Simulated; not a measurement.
# Ba2YO6Re, r2SCAN: a self-consistent calculation at fixed positions

Program: an electronic-structure code (development build), plane waves with its own PAW datasets. The cell is a slab in vacuum. It was generated, and needn't be a real material.

## Input

Lengths are in Å, energies in eV and positions fractional. Keys for the starting density, mixing and convergence are left out.

```yaml
crystal:
  lattice:
    - [5.961761, 0.0, 0.0]
    - [2.978032, 5.213822, 0.0]
    - [0.0, 0.0, 21.1742474]
  atoms:
    - { symbol: Ba, position: [0.378418, 0.32252, 0.45277173] }
    - { symbol: Ba, position: [0.024439, 0.05882, 0.56877412] }
    - { symbol: "Y", position: [0.72169, 0.705183, 0.52744058] }
    - { symbol: O, position: [0.88724, 0.325062, 0.46512848] }
    - { symbol: O, position: [0.324503, 0.909657, 0.46911686] }
    - { symbol: O, position: [0.515792, 0.068409, 0.59856897] }
    - { symbol: O, position: [0.032857, 0.606548, 0.58649855] }
    - { symbol: O, position: [0.508606, 0.584865, 0.58922296] }
    - { symbol: O, position: [0.87162, 0.877427, 0.46616111] }
    - { symbol: Re, position: [0.046238, 0.019325, 0.40143103] }
kpoints:
  mp_grid: { grid: [4, 4, 1], shift: [0.0, 0.0, 0.0] }
magnetization:
  spin_polarized: false
scf:
  occupations: { method: fermi_dirac }
  lower_state_search: "off"
hamiltonian:
  pseudopotentials: { kind: paw }
  xc: r2scan
efield:
  axis: 3
  dipole_correction: true
basis:
  ecutwfc: 500
```

## Result

- Free energy: -30076.0963 eV per cell, -3007.6096 eV per atom (its zero depends on the PAW datasets)
- Energy extrapolated to zero smearing: -30075.8120 eV per cell
- Valence electrons: 82
- k-points at the start of the run: 10
- Spin: not polarised

Electrons near each atom are the smooth valence density's integral over a sphere (radii in Å: Ba 1.40, Y 1.40, O 0.95, Re 1.40). The spheres may overlap, only waves up to 11 Å⁻¹ are summed, and the values aren't ionic charges.

| Atom | Electrons |
|---|---|
| Ba 1 | 7.31 |
| Ba 2 | 7.36 |
| Y 3 | 9.23 |
| O 4 | 5.61 |
| O 5 | 5.62 |
| O 6 | 5.34 |
| O 7 | 5.49 |
| O 8 | 5.41 |
| O 9 | 5.64 |
| Re 10 | 13.38 |

Long-wave Fourier components of the smooth valence density, as its integral over the cell times exp(-iG·r), in electrons:

| h k l | d, Å | Re | Im |
|---|---|---|---|
| 0 0 1 | 21.174 | -73.3 | 0.70 |
| 0 0 2 | 10.587 | 50.8 | -1.09 |
| 0 0 3 | 7.058 | -22.8 | 0.47 |
| 0 0 4 | 5.294 | -1.31 | 1.82 |
| 0 1 0 | 5.214 | 14.8 | 4.12 |
| 1 0 0 | 5.177 | 11.6 | 1.52 |
| 1 1 0 | 5.174 | 5.32 | -6.88 |
| 0 1 1 | 5.063 | -16.8 | -11.2 |
| 0 1 -1 | 5.063 | -7.89 | 2.78 |
| 1 0 1 | 5.029 | -13.3 | -9.76 |
| 1 0 -1 | 5.029 | -6.72 | 5.24 |
| 1 1 1 | 5.027 | -6.12 | -0.77 |
| 1 1 -1 | 5.027 | -1.08 | 13.5 |
| 0 1 2 | 4.677 | 14.2 | 15.7 |

This state isn't known to be the ground state.
